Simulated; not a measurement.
# Mo2O6Li2, a composed functional: a self-consistent calculation at fixed positions

Program: an electronic-structure code (development build), plane waves with its own PAW datasets. The cell is a known structure type with other elements put in, at an estimated volume. It was generated, and needn't be a real material.

## Input

Lengths are in Å, energies in eV and positions fractional. Keys for the starting density, mixing and convergence are left out.

```yaml
crystal:
  lattice:
    - [2.57557508, 4.46102285, 0.0]
    - [-2.57557508, 4.46102285, 0.0]
    - [0.0, -2.97401457, 4.62531268]
  atoms:
    - { symbol: Mo, position: [6.0e-05, 6.0e-05, 0.00018] }
    - { symbol: Mo, position: [0.50006, 0.50006, 0.50018] }
    - { symbol: O, position: [0.11165, 0.35879, 0.19131] }
    - { symbol: O, position: [0.72087, 0.11165, 0.19131] }
    - { symbol: O, position: [0.35879, 0.72087, 0.19131] }
    - { symbol: O, position: [0.22087, 0.85879, 0.69131] }
    - { symbol: O, position: [0.85879, 0.61165, 0.69131] }
    - { symbol: O, position: [0.61165, 0.22087, 0.69131] }
    - { symbol: Li, position: [0.2803, 0.2803, 0.8409] }
    - { symbol: Li, position: [0.7803, 0.7803, 0.3409] }
kpoints:
  mp_grid: { grid: [4, 4, 4], shift: [0.0, 0.0, 0.5] }
magnetization:
  spin_polarized: false
scf:
  occupations: { method: fermi_dirac, width: 0.0115 }
  lower_state_search: "off"
hamiltonian:
  pseudopotentials: { kind: paw }
  xc: { exchange: slater, correlation: lda }
basis:
  ecutwfc: 420
```

## Result

- Free energy: -13425.8852 eV per cell, -1342.5885 eV per atom (its zero depends on the PAW datasets)
- Energy extrapolated to zero smearing: -13425.8839 eV per cell
- Valence electrons: 70
- k-points at the start of the run: 10
- Spin: not polarised

Electrons near each atom are the smooth valence density's integral over a sphere (radii in Å: Mo 1.40, O 0.95, Li 1.40). The spheres may overlap, only waves up to 11 Å⁻¹ are summed, and the values aren't ionic charges.

| Atom | Electrons |
|---|---|
| Mo 1 | 13.37 |
| Mo 2 | 13.37 |
| O 3 | 5.70 |
| O 4 | 5.70 |
| O 5 | 5.70 |
| O 6 | 5.70 |
| O 7 | 5.70 |
| O 8 | 5.70 |
| Li 9 | 3.22 |
| Li 10 | 3.22 |

Long-wave Fourier components of the smooth valence density, as its integral over the cell times exp(-iG·r), in electrons:

| h k l | d, Å | Re | Im |
|---|---|---|---|
| 0 1 -1 | 3.752 | 18.2 | -3.54 |
| 1 0 -1 | 3.752 | 18.2 | -3.54 |
| 1 1 0 | 3.752 | 18.2 | 3.54 |
| 0 1 1 | 2.739 | 12.6 | -3.47 |
| 1 0 1 | 2.739 | 12.6 | -3.47 |
| 1 1 -2 | 2.739 | 12.6 | 3.47 |
| 1 2 -1 | 2.576 | 4.95 | 0.00 |
| 1 -1 0 | 2.576 | 4.95 | 0.00 |
| 2 1 -1 | 2.576 | 4.95 | 0.00 |
| 0 0 2 | 2.313 | -6.19 | -11.6 |
| 1 2 -2 | 2.250 | -15.5 | 6.03 |
| 1 2 0 | 2.250 | 15.5 | 6.03 |
| 1 -1 1 | 2.250 | 15.5 | 6.03 |
| 1 -1 -1 | 2.250 | -15.5 | 6.03 |

This state isn't known to be the ground state.
